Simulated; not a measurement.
# Cu2CaS2PrO2, r2SCAN: a self-consistent calculation at fixed positions

Program: an electronic-structure code (development build), plane waves with its own PAW datasets. The cell is a stack of two films. It was generated, and needn't be a real material.

## Input

Lengths are in Å, energies in eV and positions fractional. Keys for the starting density, mixing and convergence are left out.

```yaml
crystal:
  lattice:
    - [3.894584, 0.012752, -0.003123]
    - [1.936248, -3.379608, 0.023302]
    - [-0.008514, -0.078265, 10.718461]
  atoms:
    - { symbol: Cu, position: [0.150784, 0.196658, 0.03917], spin: 1.0 }
    - { symbol: Cu, position: [0.468186, 0.546681, 0.179408], spin: 1.0 }
    - { symbol: Ca, position: [0.866195, 0.834328, 0.421811], spin: 0.0 }
    - { symbol: S, position: [0.160937, 0.213282, 0.275489], spin: 0.0 }
    - { symbol: S, position: [0.506761, 0.535733, 0.601925], spin: 0.0 }
    - { symbol: Pr, position: [0.659115, 0.933936, 0.825919], spin: 2.0 }
    - { symbol: O, position: [0.06337, 0.250057, 0.890315], spin: 0.0 }
    - { symbol: O, position: [0.401288, 0.577001, 0.743817], spin: 0.0 }
kpoints:
  mp_grid: { grid: [5, 5, 2], shift: [0.0, 0.0, 0.5] }
magnetization:
  spin_polarized: true
scf:
  occupations: { method: gaussian, width: 0.0972 }
hamiltonian:
  pseudopotentials: { kind: paw }
  xc: r2scan
basis:
  ecutwfc: 500
```

## Result

- Free energy: -24987.3077 eV per cell, -3123.4135 eV per atom (its zero depends on the PAW datasets)
- Energy extrapolated to zero smearing: -24987.3019 eV per cell
- Valence electrons: 85
- k-points at the start of the run: 25
- Spin: collinear
- Total spin moment of the cell: about 2.7 μB

Electrons near each atom are the smooth valence density's integral over a sphere (radii in Å: Cu 1.40, Ca 1.40, S 1.32, Pr 1.40, O 0.95). The spheres may overlap, only waves up to 11 Å⁻¹ are summed, and the values aren't ionic charges. The spin moments are the program's own, from other spheres that don't overlap.

| Atom | Electrons | Spin moment, μB |
|---|---|---|
| Cu 1 | 19.40 | 0.09 |
| Cu 2 | 18.40 | 0.04 |
| Ca 3 | 8.49 | 0.02 |
| S 4 | 5.48 | 0.04 |
| S 5 | 6.14 | 0.00 |
| Pr 6 | 10.60 | 1.90 |
| O 7 | 5.94 | 0.03 |
| O 8 | 5.97 | -0.01 |

Long-wave Fourier components of the smooth valence density, as its integral over the cell times exp(-iG·r), in electrons:

| h k l | d, Å | Re | Im |
|---|---|---|---|
| 0 0 1 | 10.718 | 22.1 | -7.64 |
| 0 0 2 | 5.359 | -4.26 | -5.20 |
| 0 0 3 | 3.572 | -10.4 | -8.31 |
| 0 1 0 | 3.386 | -6.96 | -7.04 |
| 1 0 0 | 3.385 | -6.37 | -12.5 |
| 1 1 0 | 3.366 | 2.64 | -11.3 |
| 0 1 1 | 3.242 | -0.84 | -9.97 |
| 1 0 -1 | 3.236 | 9.53 | -17.6 |
| 1 0 1 | 3.220 | -4.37 | -13.5 |
| 1 1 1 | 3.217 | -10.2 | -26.4 |
| 0 1 -1 | 3.215 | 2.47 | -27.9 |
| 1 1 -1 | 3.206 | -2.05 | -10.2 |
| 0 1 2 | 2.881 | 11.1 | 3.85 |
| 1 0 -2 | 2.873 | 34.5 | -19.2 |

This state isn't known to be the ground state. An open f shell has many self-consistent states, and a run often ends in a higher one.
